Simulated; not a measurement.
# Nb6Tl2, a composed functional: a self-consistent calculation at fixed positions

Program: an electronic-structure code (development build), plane waves with its own PAW datasets. The cell matches entry 1521727 of the Crystallography Open Database, at 1.047 times its volume per atom.

## Input

Lengths are in Å, energies in eV and positions fractional. Keys for the starting density, mixing and convergence are left out.

```yaml
crystal:
  lattice:
    - [5.378889, 0.0, 0.0]
    - [0.0, 5.378889, 0.0]
    - [0.0, 0.0, 5.378889]
  atoms:
    - { symbol: Nb, position: [0.25, 0.0, 0.5] }
    - { symbol: Nb, position: [0.5, 0.75, 0.0] }
    - { symbol: Nb, position: [0.75, 0.0, 0.5] }
    - { symbol: Nb, position: [0.5, 0.25, 0.0] }
    - { symbol: Nb, position: [0.0, 0.5, 0.75] }
    - { symbol: Nb, position: [0.0, 0.5, 0.25] }
    - { symbol: Tl, position: [0.0, 0.0, 0.0] }
    - { symbol: Tl, position: [0.5, 0.5, 0.5] }
kpoints:
  mp_grid: { grid: [2, 2, 2], shift: [0, 0, 0] }
magnetization:
  spin_polarized: false
scf:
  occupations: { method: fermi_dirac }
hamiltonian:
  pseudopotentials: { kind: paw }
  xc:
    exchange: pbe
    correlation: pbe
    exx: [{ coeff: 0.188, omega: 1.155 }, { coeff: 0.106 }]
basis:
  ecutwfc: 420
```

## Result

The hybrid ran on the mesh above. Its free energy and density were then corrected to a 4×4×4 mesh, by adding the change that a PBE run showed between the two meshes.

- Free energy: -50210.9993 eV per cell, -6276.3749 eV per atom (its zero depends on the PAW datasets)
- Valence electrons: 104
- k-points at the start of the run: 4
- Spin: not polarised

Electrons near each atom are the smooth valence density's integral over a sphere (radii in Å: Nb 1.40, Tl 1.40). The spheres may overlap, only waves up to 11 Å⁻¹ are summed, and the values aren't ionic charges.

| Atom | Electrons |
|---|---|
| Nb 1 | 11.30 |
| Nb 2 | 11.30 |
| Nb 3 | 11.30 |
| Nb 4 | 11.30 |
| Nb 5 | 11.30 |
| Nb 6 | 11.30 |
| Tl 7 | 11.63 |
| Tl 8 | 11.63 |

Long-wave Fourier components of the smooth valence density, as its integral over the cell times exp(-iG·r), in electrons:

| h k l | d, Å | Re | Im |
|---|---|---|---|
| 0 1 1 | 3.803 | 0.20 | 0.00 |
| 0 1 -1 | 3.803 | 0.20 | 0.00 |
| 1 0 1 | 3.803 | 0.20 | 0.00 |
| 1 0 -1 | 3.803 | 0.20 | 0.00 |
| 1 1 0 | 3.803 | 0.20 | 0.00 |
| 1 -1 0 | 3.803 | 0.20 | 0.00 |
| 0 0 2 | 2.689 | 24.0 | 0.00 |
| 0 2 0 | 2.689 | 24.0 | 0.00 |
| 2 0 0 | 2.689 | 24.0 | 0.00 |
| 0 1 2 | 2.405 | 20.0 | 0.00 |
| 0 1 -2 | 2.405 | 20.0 | 0.00 |
| 0 2 1 | 2.405 | -20.0 | 0.00 |
| 0 2 -1 | 2.405 | -20.0 | 0.00 |
| 1 0 2 | 2.405 | -20.0 | 0.00 |

This state isn't known to be the ground state.
